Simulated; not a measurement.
# O2Er2Se, PBE: a self-consistent calculation at fixed positions

Program: an electronic-structure code (development build), plane waves with its own PAW datasets. The cell is strained, with displaced atoms. It was generated, and needn't be a real material.

## Input

Lengths are in Å, energies in eV and positions fractional. Keys for the starting density, mixing and convergence are left out.

```yaml
crystal:
  lattice:
    - [3.711959, -0.037813, 0.007963]
    - [-1.888726, 3.217683, -0.006913]
    - [0.014159, -0.00602, 6.602821]
  atoms:
    - { symbol: O, position: [0.303113, 0.624289, 0.623485] }
    - { symbol: O, position: [0.627896, 0.313147, 0.38] }
    - { symbol: Er, position: [0.318176, 0.687558, 0.283512] }
    - { symbol: Er, position: [0.640233, 0.333016, 0.703199] }
    - { symbol: Se, position: [0.980275, 0.97489, 0.009777] }
kpoints:
  mp_grid: { grid: [6, 6, 3], shift: [0.0, 0.0, 0.5] }
magnetization:
  spin_polarized: false
scf:
  occupations: { method: fermi_dirac }
  lower_state_search: "off"
hamiltonian:
  pseudopotentials: { kind: paw }
  xc: pbe
basis:
  ecutwfc: 420
```

## Result

- Free energy: -30783.9601 eV per cell, -6156.7920 eV per atom (its zero depends on the PAW datasets)
- Energy extrapolated to zero smearing: -30783.4653 eV per cell
- Valence electrons: 72
- k-points at the start of the run: 56
- Spin: not polarised

Electrons near each atom are the smooth valence density's integral over a sphere (radii in Å: O 0.95, Er 1.40, Se 1.40). The spheres may overlap, only waves up to 11 Å⁻¹ are summed, and the values aren't ionic charges.

| Atom | Electrons |
|---|---|
| O 1 | 5.74 |
| O 2 | 5.76 |
| Er 3 | 20.27 |
| Er 4 | 20.29 |
| Se 5 | 15.22 |

Long-wave Fourier components of the smooth valence density, as its integral over the cell times exp(-iG·r), in electrons:

| h k l | d, Å | Re | Im |
|---|---|---|---|
| 0 0 1 | 6.603 | -3.43 | -1.23 |
| 0 0 2 | 3.301 | -15.0 | -3.70 |
| 1 -1 0 | 3.239 | -8.26 | -3.57 |
| 0 1 0 | 3.198 | -7.29 | 1.61 |
| 1 0 0 | 3.182 | -9.44 | -1.76 |
| 1 -1 1 | 2.913 | 34.2 | 5.33 |
| 1 -1 -1 | 2.903 | -0.43 | -2.47 |
| 0 1 -1 | 2.880 | -2.46 | 6.42 |
| 0 1 1 | 2.876 | 36.8 | 0.12 |
| 1 0 1 | 2.870 | -0.15 | -0.92 |
| 1 0 -1 | 2.863 | 35.3 | 3.93 |
| 1 -1 2 | 2.317 | 16.5 | -1.09 |
| 1 -1 -2 | 2.307 | 22.6 | 2.81 |
| 0 1 -2 | 2.299 | 21.6 | -1.72 |

This state isn't known to be the ground state.
